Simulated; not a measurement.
# O4Rb2Sm2, PBE +U: a self-consistent calculation at fixed positions

Program: an electronic-structure code (development build), plane waves with its own PAW datasets. The cell is a slab in vacuum. It was generated, and needn't be a real material.

## Input

Lengths are in Å, energies in eV and positions fractional. Keys for the starting density, mixing and convergence are left out.

```yaml
crystal:
  lattice:
    - [3.558194, 0.0, 0.0]
    - [-1.689872, 6.627062, 0.0]
    - [0.0, 0.0, 22.0235596]
  atoms:
    - { symbol: O, position: [0.641776, 0.583947, 0.48543065] }
    - { symbol: O, position: [0.142045, 0.550468, 0.61404968] }
    - { symbol: O, position: [0.971298, 0.319392, 0.42391873] }
    - { symbol: O, position: [0.389135, 0.223051, 0.54884954] }
    - { symbol: Rb, position: [0.351094, 0.97657, 0.4506827] }
    - { symbol: Rb, position: [0.694813, 0.862009, 0.58346239] }
    - { symbol: Sm, position: [0.567939, 0.480641, 0.38595033] }
    - { symbol: Sm, position: [0.096221, 0.435222, 0.5169355] }
kpoints:
  mp_grid: { grid: [5, 3, 1], shift: [0.0, 0.0, 0.0] }
magnetization:
  spin_polarized: false
scf:
  occupations: { method: fermi_dirac }
hamiltonian:
  pseudopotentials: { kind: paw }
  xc: pbe
  hubbard:
    projectors: all-electron-ortho-atomic
    sites: [{ species: Sm, l: f, u_eff: 4.01 }]
efield:
  axis: 3
  dipole_correction: true
basis:
  ecutwfc: 420
```

## Result

- Free energy: -25284.3654 eV per cell, -3160.5457 eV per atom (its zero depends on the PAW datasets)
- Energy extrapolated to zero smearing: -25284.2681 eV per cell
- Valence electrons: 74
- k-points at the start of the run: 8
- Spin: not polarised

Electrons near each atom are the smooth valence density's integral over a sphere (radii in Å: O 0.95, Rb 1.40, Sm 1.40). The spheres may overlap, only waves up to 11 Å⁻¹ are summed, and the values aren't ionic charges.

| Atom | Electrons |
|---|---|
| O 1 | 5.74 |
| O 2 | 5.41 |
| O 3 | 5.71 |
| O 4 | 5.56 |
| Rb 5 | 7.50 |
| Rb 6 | 7.50 |
| Sm 7 | 13.98 |
| Sm 8 | 14.09 |

Eigenvalues of the Hubbard occupation matrices (for one spin):

- Sm 7 4f: 0.00 0.00 0.01 0.01 0.87 0.97 0.99
- Sm 8 4f: 0.02 0.04 0.05 0.15 0.30 1.00 1.00

Long-wave Fourier components of the smooth valence density, as the integral over the cell of the density times exp(-iG·r), in electrons:

| h k l | d, Å | Re | Im |
|---|---|---|---|
| 0 0 1 | 22.024 | -65.1 | -4.39 |
| 0 0 2 | 11.012 | 42.6 | 5.83 |
| 0 0 3 | 7.341 | -16.9 | -3.60 |
| 0 1 0 | 6.627 | -26.2 | -6.72 |
| 0 1 1 | 6.346 | 17.5 | 12.4 |
| 0 1 -1 | 6.346 | 26.4 | 0.91 |
| 0 1 2 | 5.678 | -5.15 | -14.5 |
| 0 1 -2 | 5.678 | -18.3 | 1.80 |
| 0 0 4 | 5.506 | -2.11 | -0.72 |
| 0 1 3 | 4.919 | -3.65 | 11.3 |
| 0 1 -3 | 4.919 | 6.75 | -0.36 |
| 0 0 5 | 4.405 | 9.55 | 4.80 |
| 0 1 4 | 4.235 | 3.87 | -3.97 |
| 0 1 -4 | 4.235 | 2.43 | -3.78 |

This state isn't known to be the ground state. Spin polarisation was switched off, and a magnetic state may lie much lower.
